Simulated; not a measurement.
# NbO2H2, LDA with spin-orbit coupling: a self-consistent calculation at fixed positions

Program: an electronic-structure code (development build), plane waves with its own PAW datasets. The cell is a known structure type with other elements put in, at an estimated volume. It was generated, and needn't be a real material.

## Input

Lengths are in Å, energies in eV and positions fractional. Keys for the starting density, mixing and convergence are left out.

```yaml
crystal:
  lattice:
    - [3.798813, 0.0, 0.0]
    - [-1.899406, 3.289875, 0.0]
    - [-1.899406, 1.096625, 4.724284]
  atoms:
    - { symbol: Nb, position: [0.0, 0.0, 0.0], spin: 1, spin_axis: [-0.22076, -0.63872, -0.73709] }
    - { symbol: O, position: [0.122, 0.878, 0.366] }
    - { symbol: O, position: [0.878, 0.122, 0.634] }
    - { symbol: H, position: [0.294, 0.706, 0.882] }
    - { symbol: H, position: [0.706, 0.294, 0.118] }
kpoints:
  mp_grid: { grid: [6, 6, 4], shift: [0.0, 0.0, 0.5] }
magnetization:
  noncollinear: true
  spin_orbit: true
scf:
  occupations: { method: gaussian, width: 0.1724 }
hamiltonian:
  pseudopotentials: { kind: paw_fr }
  xc: lda
basis:
  ecutwfc: 420
```

## Result

- Free energy: -5580.8559 eV per cell, -1116.1712 eV per atom (its zero depends on the PAW datasets)
- Energy extrapolated to zero smearing: -5580.8529 eV per cell
- Valence electrons: 27
- k-points at the start of the run: 72
- Spin: spinor wavefunctions
- Total spin moment of the cell: about (-0.2, -0.6, -0.7) μB

Electrons near each atom are the smooth valence density's integral over a sphere (radii in Å: Nb 1.40, O 0.95, H 0.66). The spheres may overlap, only waves up to 11 Å⁻¹ are summed, and the values aren't ionic charges. The spin moments are the program's own, under a smooth weight round each atom that overlaps its neighbours', so an atom can show some of a neighbour's spin and they needn't add up to the total.

| Atom | Electrons | Spin moment (x, y, z), μB |
|---|---|---|
| Nb 1 | 12.31 | -0.03, -0.07, -0.09 |
| O 2 | 5.61 | -0.10, -0.28, -0.33 |
| O 3 | 5.61 | -0.10, -0.28, -0.33 |
| H 4 | 0.56 | 0.00, -0.01, -0.01 |
| H 5 | 0.56 | 0.00, -0.01, -0.01 |

Long-wave Fourier components of the smooth valence density, as its integral over the cell times exp(-iG·r), in electrons:

| h k l | d, Å | Re | Im |
|---|---|---|---|
| 0 0 1 | 4.724 | 3.51 | 0.00 |
| 0 1 0 | 3.205 | 13.3 | 0.00 |
| 1 0 0 | 3.205 | 13.3 | 0.00 |
| 1 -1 -1 | 3.205 | 13.3 | 0.00 |
| 0 1 1 | 2.984 | 5.95 | 0.00 |
| 1 0 -1 | 2.984 | 5.95 | 0.00 |
| 1 -1 0 | 2.984 | 5.95 | 0.00 |
| 0 1 -1 | 2.411 | -1.85 | 0.00 |
| 1 0 1 | 2.411 | -1.85 | 0.00 |
| 1 -1 -2 | 2.411 | -1.85 | 0.00 |
| 0 0 2 | 2.362 | 4.02 | 0.00 |
| 0 1 2 | 2.147 | -1.81 | 0.00 |
| 1 -1 1 | 2.147 | -1.81 | 0.00 |
| 1 0 -2 | 2.147 | -1.81 | 0.00 |

This state isn't known to be the ground state.
